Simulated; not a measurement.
# Nd2, a composed functional: a self-consistent calculation at fixed positions

Program: an electronic-structure code (development build), plane waves with its own PAW datasets. The cell is a known structure type with other elements put in, at an estimated volume. It was generated, and needn't be a real material.

## Input

Lengths are in Å, energies in eV and positions fractional. Keys for the starting density, mixing and convergence are left out.

```yaml
crystal:
  lattice:
    - [3.679088, 0.0, 0.0]
    - [-1.839544, 3.186186, 0.0]
    - [0.0, 0.0, 5.936277]
  atoms:
    - { symbol: Nd, position: [0.33333, 0.66667, 0.25] }
    - { symbol: Nd, position: [0.66666, 0.33333, 0.75] }
kpoints:
  mp_grid: { grid: [3, 3, 2], shift: [0, 0, 0] }
magnetization:
  spin_polarized: false
scf:
  occupations: { method: fermi_dirac, width: 0.1006 }
hamiltonian:
  pseudopotentials: { kind: paw }
  xc:
    exchange: pbe
    correlation: pbe
    exx: { coeff: 0.363, omega: 0.199 }
basis:
  ecutwfc: 420
```

## Result

The hybrid ran on the mesh above. Its free energy and density were then corrected to a 6×6×3 mesh, by adding the change that a PBE run showed between the two meshes.

- Free energy: -14661.8887 eV per cell, -7330.9443 eV per atom (its zero depends on the PAW datasets)
- Valence electrons: 28
- Spin: not polarised

Electrons near each atom are the smooth valence density's integral over a sphere (radii in Å: Nd 1.40). The spheres may overlap, only waves up to 11 Å⁻¹ are summed, and the values aren't ionic charges.

| Atom | Electrons |
|---|---|
| Nd 1 | 11.54 |
| Nd 2 | 11.54 |

Long-wave Fourier components of the smooth valence density, as its integral over the cell times exp(-iG·r), in electrons:

| h k l | d, Å | Re | Im |
|---|---|---|---|
| 0 1 0 | 3.186 | -6.92 | 0.00 |
| 1 0 0 | 3.186 | -6.92 | 0.00 |
| 1 -1 0 | 3.186 | -6.92 | 0.00 |
| 0 0 2 | 2.968 | -12.7 | 0.03 |
| 0 1 1 | 2.807 | 10.3 | -0.05 |
| 0 1 -1 | 2.807 | -10.3 | -0.05 |
| 1 0 1 | 2.807 | -10.3 | 0.05 |
| 1 0 -1 | 2.807 | 10.3 | 0.05 |
| 1 -1 1 | 2.807 | 10.3 | -0.05 |
| 1 -1 -1 | 2.807 | -10.3 | -0.05 |
| 0 1 2 | 2.172 | 4.03 | -0.02 |
| 0 1 -2 | 2.172 | 4.03 | 0.02 |
| 1 0 2 | 2.172 | 4.03 | -0.02 |
| 1 0 -2 | 2.172 | 4.03 | 0.02 |

A later search on this cell and these settings reached a lower state, so the state above isn't the ground state.
